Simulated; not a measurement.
# Tm4Au2O8, r2SCAN: a self-consistent calculation at fixed positions

Program: an electronic-structure code (development build), plane waves with its own PAW datasets. The cell is a known structure type with other elements put in, then strained and with its atoms displaced. It was generated, and needn't be a real material.

## Input

Lengths are in Å, energies in eV and positions fractional. Keys for the starting density, mixing and convergence are left out.

```yaml
crystal:
  lattice:
    - [-0.000813, 3.613698, 0.005287]
    - [6.807779, -1.808375, -0.020287]
    - [1.399988, 1.794128, -8.495781]
  atoms:
    - { symbol: Tm, position: [0.369984, 0.183426, 0.531223] }
    - { symbol: Tm, position: [0.64286, 0.761469, 0.461757] }
    - { symbol: Tm, position: [0.113793, 0.458805, 0.167277] }
    - { symbol: Tm, position: [0.796279, 0.504569, 0.828797] }
    - { symbol: Au, position: [0.47167, 0.06377, 0.177011] }
    - { symbol: Au, position: [0.494068, 0.924962, 0.843212] }
    - { symbol: O, position: [0.213905, 0.796209, 0.280434] }
    - { symbol: O, position: [0.770055, 0.228962, 0.725835] }
    - { symbol: O, position: [0.32248, 0.65755, 0.936499] }
    - { symbol: O, position: [0.61505, 0.319875, 0.074942] }
    - { symbol: O, position: [0.146285, 0.854454, 0.619271] }
    - { symbol: O, position: [0.890256, 0.150541, 0.387548] }
    - { symbol: O, position: [0.514329, 0.479201, 0.355396] }
    - { symbol: O, position: [0.438601, 0.502522, 0.653687] }
kpoints:
  mp_grid: { grid: [5, 3, 2], shift: [0.5, 0.5, 0.5] }
magnetization:
  spin_polarized: false
scf:
  occupations: { method: fermi_dirac }
  lower_state_search: standard
hamiltonian:
  pseudopotentials: { kind: paw }
  xc: r2scan
basis:
  ecutwfc: 500
```

## Result

- Free energy: -82572.8928 eV per cell, -5898.0638 eV per atom (its zero depends on the PAW datasets)
- Energy extrapolated to zero smearing: -82572.2502 eV per cell
- Valence electrons: 178
- k-points at the start of the run: 15
- Spin: not polarised

Electrons near each atom are the smooth valence density's integral over a sphere (radii in Å: Tm 1.40, Au 1.40, O 0.95). The spheres may overlap, only waves up to 11 Å⁻¹ are summed, and the values aren't ionic charges.

| Atom | Electrons |
|---|---|
| Tm 1 | 20.90 |
| Tm 2 | 20.86 |
| Tm 3 | 20.88 |
| Tm 4 | 20.90 |
| Au 5 | 18.34 |
| Au 6 | 17.96 |
| O 7 | 5.71 |
| O 8 | 5.60 |
| O 9 | 5.81 |
| O 10 | 5.88 |
| O 11 | 5.62 |
| O 12 | 5.65 |
| O 13 | 5.62 |
| O 14 | 5.65 |

Long-wave Fourier components of the smooth valence density, as its integral over the cell times exp(-iG·r), in electrons:

| h k l | d, Å | Re | Im |
|---|---|---|---|
| 0 0 1 | 8.495 | -10.6 | -1.73 |
| 0 1 0 | 6.714 | -7.84 | -3.25 |
| 0 1 1 | 5.750 | -26.1 | -4.10 |
| 0 1 -1 | 4.889 | -8.89 | -0.29 |
| 0 0 2 | 4.247 | -5.81 | 2.91 |
| 0 1 2 | 3.892 | -17.9 | 2.78 |
| 1 -1 0 | 3.449 | -22.5 | -8.69 |
| 1 0 1 | 3.446 | -7.25 | -5.43 |
| 1 0 0 | 3.392 | -36.6 | 0.02 |
| 1 -1 1 | 3.388 | -24.7 | 3.51 |
| 0 2 0 | 3.357 | 13.2 | 0.37 |
| 0 1 -2 | 3.348 | 39.7 | 4.75 |
| 0 2 1 | 3.315 | 39.7 | 15.9 |
| 1 -1 -1 | 3.033 | -56.9 | 1.28 |

This state isn't known to be the ground state.
